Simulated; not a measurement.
# NaBiRb2Cl6, r2SCAN: a self-consistent calculation at fixed positions

Program: an electronic-structure code (development build), plane waves with its own PAW datasets. The cell is a known structure type with other elements put in, at an estimated volume. It was generated, and needn't be a real material.

## Input

Lengths are in Å, energies in eV and positions fractional. Keys for the starting density, mixing and convergence are left out.

```yaml
crystal:
  lattice:
    - [0.0, 5.317239, 5.317239]
    - [5.317239, 0.0, 5.317239]
    - [5.317239, 5.317239, 0.0]
  atoms:
    - { symbol: Na, position: [0.0, 0.0, 0.0] }
    - { symbol: Bi, position: [0.5, 0.5, 0.5] }
    - { symbol: Rb, position: [0.25, 0.25, 0.25] }
    - { symbol: Rb, position: [0.75, 0.75, 0.75] }
    - { symbol: Cl, position: [0.7477, 0.2523, 0.2523] }
    - { symbol: Cl, position: [0.2523, 0.7477, 0.2523] }
    - { symbol: Cl, position: [0.2523, 0.7477, 0.7477] }
    - { symbol: Cl, position: [0.7477, 0.2523, 0.7477] }
    - { symbol: Cl, position: [0.2523, 0.2523, 0.7477] }
    - { symbol: Cl, position: [0.7477, 0.7477, 0.2523] }
kpoints:
  mp_grid: { grid: [3, 3, 3], shift: [0.0, 0.0, 0.0] }
magnetization:
  spin_polarized: false
scf:
  occupations: { method: fermi_dirac }
  lower_state_search: "off"
hamiltonian:
  pseudopotentials: { kind: paw }
  xc: r2scan
basis:
  ecutwfc: 500
```

## Result

- Free energy: -26974.8358 eV per cell, -2697.4836 eV per atom (its zero depends on the PAW datasets)
- Energy extrapolated to zero smearing: -26974.8358 eV per cell
- Valence electrons: 84
- k-points at the start of the run: 4
- Spin: not polarised

Electrons near each atom are the smooth valence density's integral over a sphere (radii in Å: Na 1.40, Bi 1.40, Rb 1.40, Cl 1.28). The spheres may overlap, only waves up to 11 Å⁻¹ are summed, and the values aren't ionic charges.

| Atom | Electrons |
|---|---|
| Na 1 | 8.35 |
| Bi 2 | 12.64 |
| Rb 3 | 7.42 |
| Rb 4 | 7.42 |
| Cl 5 | 6.25 |
| Cl 6 | 6.25 |
| Cl 7 | 6.25 |
| Cl 8 | 6.25 |
| Cl 9 | 6.25 |
| Cl 10 | 6.25 |

Long-wave Fourier components of the smooth valence density, as its integral over the cell times exp(-iG·r), in electrons:

| h k l | d, Å | Re | Im |
|---|---|---|---|
| 0 0 1 | 6.140 | -4.73 | 0.00 |
| 0 1 0 | 6.140 | -4.73 | 0.00 |
| 1 0 0 | 6.140 | -4.73 | 0.00 |
| 1 1 1 | 6.140 | -4.73 | 0.00 |
| 0 1 1 | 5.317 | 17.6 | 0.00 |
| 1 0 1 | 5.317 | 17.6 | 0.00 |
| 1 1 0 | 5.317 | 17.6 | 0.00 |
| 0 1 -1 | 3.760 | 18.0 | 0.00 |
| 1 0 -1 | 3.760 | 18.0 | 0.00 |
| 1 1 2 | 3.760 | 18.0 | 0.00 |
| 1 2 1 | 3.760 | 18.0 | 0.00 |
| 1 -1 0 | 3.760 | 18.0 | 0.00 |
| 2 1 1 | 3.760 | 18.0 | 0.00 |
| 0 1 2 | 3.206 | -1.41 | 0.00 |

This state isn't known to be the ground state.
